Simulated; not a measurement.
# Sn2Se8Cu4Ba2, LDA: a self-consistent calculation at fixed positions

Program: an electronic-structure code (development build), plane waves with its own PAW datasets. The cell is strained, with displaced atoms. It was generated, and needn't be a real material.

## Input

Lengths are in Å, energies in eV and positions fractional. Keys for the starting density, mixing and convergence are left out.

```yaml
crystal:
  lattice:
    - [-10.842316, 0.064953, 0.181126]
    - [-0.022154, -5.497454, 3.377907]
    - [-0.087621, 5.381073, 3.18436]
  atoms:
    - { symbol: Sn, position: [0.759937, 0.431345, 0.749032] }
    - { symbol: Sn, position: [0.268975, 0.767719, 0.504817] }
    - { symbol: Se, position: [0.769236, 0.127393, 0.314382] }
    - { symbol: Se, position: [0.250168, 0.353553, 0.088489] }
    - { symbol: Se, position: [0.753243, 0.850418, 0.724382] }
    - { symbol: Se, position: [0.248391, 0.688813, 0.838951] }
    - { symbol: Se, position: [0.936632, 0.48289, 0.010282] }
    - { symbol: Se, position: [0.061173, 0.964885, 0.507423] }
    - { symbol: Se, position: [0.583625, 0.495907, 0.02396] }
    - { symbol: Se, position: [0.426785, 0.976085, 0.447769] }
    - { symbol: Cu, position: [0.884996, 0.80458, 0.346408] }
    - { symbol: Cu, position: [0.126477, 0.345387, 0.830653] }
    - { symbol: Cu, position: [0.609504, 0.771168, 0.36201] }
    - { symbol: Cu, position: [0.364771, 0.464961, 0.842208] }
    - { symbol: Ba, position: [0.002276, 0.969453, 0.941313] }
    - { symbol: Ba, position: [0.512795, 0.040777, 0.050612] }
kpoints:
  mp_grid: { grid: [2, 3, 3], shift: [0.5, 0.0, 0.5] }
magnetization:
  spin_polarized: false
scf:
  occupations: { method: cold, width: 0.0976 }
  lower_state_search: "off"
hamiltonian:
  pseudopotentials: { kind: paw }
  xc: lda
basis:
  ecutwfc: 420
```

## Result

- Free energy: -92613.9889 eV per cell, -5788.3743 eV per atom (its zero depends on the PAW datasets)
- Energy extrapolated to zero smearing: -92613.9889 eV per cell
- Valence electrons: 252
- k-points at the start of the run: 9
- Spin: not polarised

Electrons near each atom are the smooth valence density's integral over a sphere (radii in Å: Sn 1.40, Se 1.40, Cu 1.40, Ba 1.40). The spheres may overlap, only waves up to 11 Å⁻¹ are summed, and the values aren't ionic charges.

| Atom | Electrons |
|---|---|
| Sn 1 | 12.42 |
| Sn 2 | 12.55 |
| Se 3 | 15.07 |
| Se 4 | 15.32 |
| Se 5 | 15.06 |
| Se 6 | 15.79 |
| Se 7 | 15.32 |
| Se 8 | 15.32 |
| Se 9 | 15.46 |
| Se 10 | 15.31 |
| Cu 11 | 18.89 |
| Cu 12 | 19.05 |
| Cu 13 | 18.91 |
| Cu 14 | 19.22 |
| Ba 15 | 7.49 |
| Ba 16 | 7.41 |

Long-wave Fourier components of the smooth valence density, as the integral over the cell of the density times exp(-iG·r), in electrons:

| h k l | d, Å | Re | Im |
|---|---|---|---|
| 1 0 0 | 10.837 | 3.34 | -1.46 |
| 0 1 0 | 5.706 | -10.2 | 28.3 |
| 0 0 1 | 5.528 | 10.6 | 12.9 |
| 0 1 -1 | 5.436 | -85.9 | -7.73 |
| 2 0 0 | 5.419 | -26.3 | 5.79 |
| 1 1 0 | 5.096 | -8.27 | 13.5 |
| 1 -1 0 | 5.002 | 22.3 | 29.7 |
| 1 0 1 | 4.995 | 32.7 | -8.55 |
| 1 -1 1 | 4.885 | 0.24 | 11.9 |
| 1 0 -1 | 4.856 | -30.1 | -28.2 |
| 1 1 -1 | 4.834 | -10.7 | -1.54 |
| 2 1 0 | 3.974 | 10.9 | -0.18 |
| 2 0 1 | 3.939 | 8.37 | -29.5 |
| 2 -1 0 | 3.885 | 26.7 | 1.69 |

This state isn't known to be the ground state.
